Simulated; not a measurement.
# Co2TiSn, PBE: a self-consistent calculation at fixed positions

Program: an electronic-structure code (development build), plane waves with its own PAW datasets. The cell matches entry 1525529 of the Crystallography Open Database, at 1.004 times its volume per atom.

## Input

Lengths are in Å, energies in eV and positions fractional. Keys for the starting density, mixing and convergence are left out.

```yaml
crystal:
  lattice:
    - [0.0, 3.04191162, 3.04191162]
    - [3.04191162, 0.0, 3.04191162]
    - [3.04191162, 3.04191162, 0.0]
  atoms:
    - { symbol: Co, position: [0.25, 0.25, 0.25], spin: -3.0, spin_axis: [1.0, 0.0, 0.0] }
    - { symbol: Co, position: [0.75, 0.75, 0.75], spin: 3.0, spin_axis: [-0.5, 0.86602, 0.0] }
    - { symbol: Ti, position: [0.5, 0.5, 0.5], spin: 0.0 }
    - { symbol: Sn, position: [0.0, 0.0, 0.0] }
kpoints:
  mp_grid: { grid: [5, 5, 5], shift: [0.0, 0.0, 0.0] }
magnetization:
  noncollinear: true
  spin_orbit: false
scf:
  occupations: { method: fermi_dirac }
hamiltonian:
  pseudopotentials: { kind: paw }
  xc: pbe
basis:
  ecutwfc: 420
```

## Result

- Free energy: -18777.6788 eV per cell, -4694.4197 eV per atom (its zero depends on the PAW datasets)
- Valence electrons: 60
- Spin: spinor wavefunctions
- Total spin moment of the cell: about (-1.7, 1.0, 0.0) μB

Electrons near each atom are the smooth valence density's integral over a sphere (radii in Å: Co 1.39, Ti 1.40, Sn 1.40). The spheres may overlap, only waves up to 11 Å⁻¹ are summed, and the values aren't ionic charges. The spin moments are the program's own, under a smooth weight round each atom that overlaps its neighbours', so an atom can show some of a neighbour's spin and they needn't add up to the total.

| Atom | Electrons | Spin moment (x, y, z), μB |
|---|---|---|
| Co 1 | 16.81 | -0.85, 0.49, 0.00 |
| Co 2 | 16.81 | -0.85, 0.49, 0.00 |
| Ti 3 | 11.12 | 0.03, -0.02, 0.00 |
| Sn 4 | 12.68 | -0.01, 0.00, 0.00 |

Long-wave Fourier components of the smooth valence density, as its integral over the cell times exp(-iG·r), in electrons:

| h k l | d, Å | Re | Im |
|---|---|---|---|
| 0 0 1 | 3.513 | 1.06 | 0.00 |
| 0 1 0 | 3.513 | 1.06 | 0.00 |
| 1 0 0 | 3.513 | 1.06 | 0.00 |
| 1 1 1 | 3.513 | 1.06 | 0.00 |
| 0 1 1 | 3.042 | -9.82 | 0.00 |
| 1 0 1 | 3.042 | -9.82 | 0.00 |
| 1 1 0 | 3.042 | -9.82 | 0.00 |
| 1 2 1 | 2.151 | 31.2 | 0.00 |
| 2 1 1 | 2.151 | 31.2 | 0.00 |
| 0 1 -1 | 2.151 | 31.2 | 0.00 |
| 1 0 -1 | 2.151 | 31.2 | 0.00 |
| 1 1 2 | 2.151 | 31.2 | 0.00 |
| 1 -1 0 | 2.151 | 31.2 | 0.00 |
| 0 1 2 | 1.834 | 0.36 | 0.00 |

This state isn't known to be the ground state.
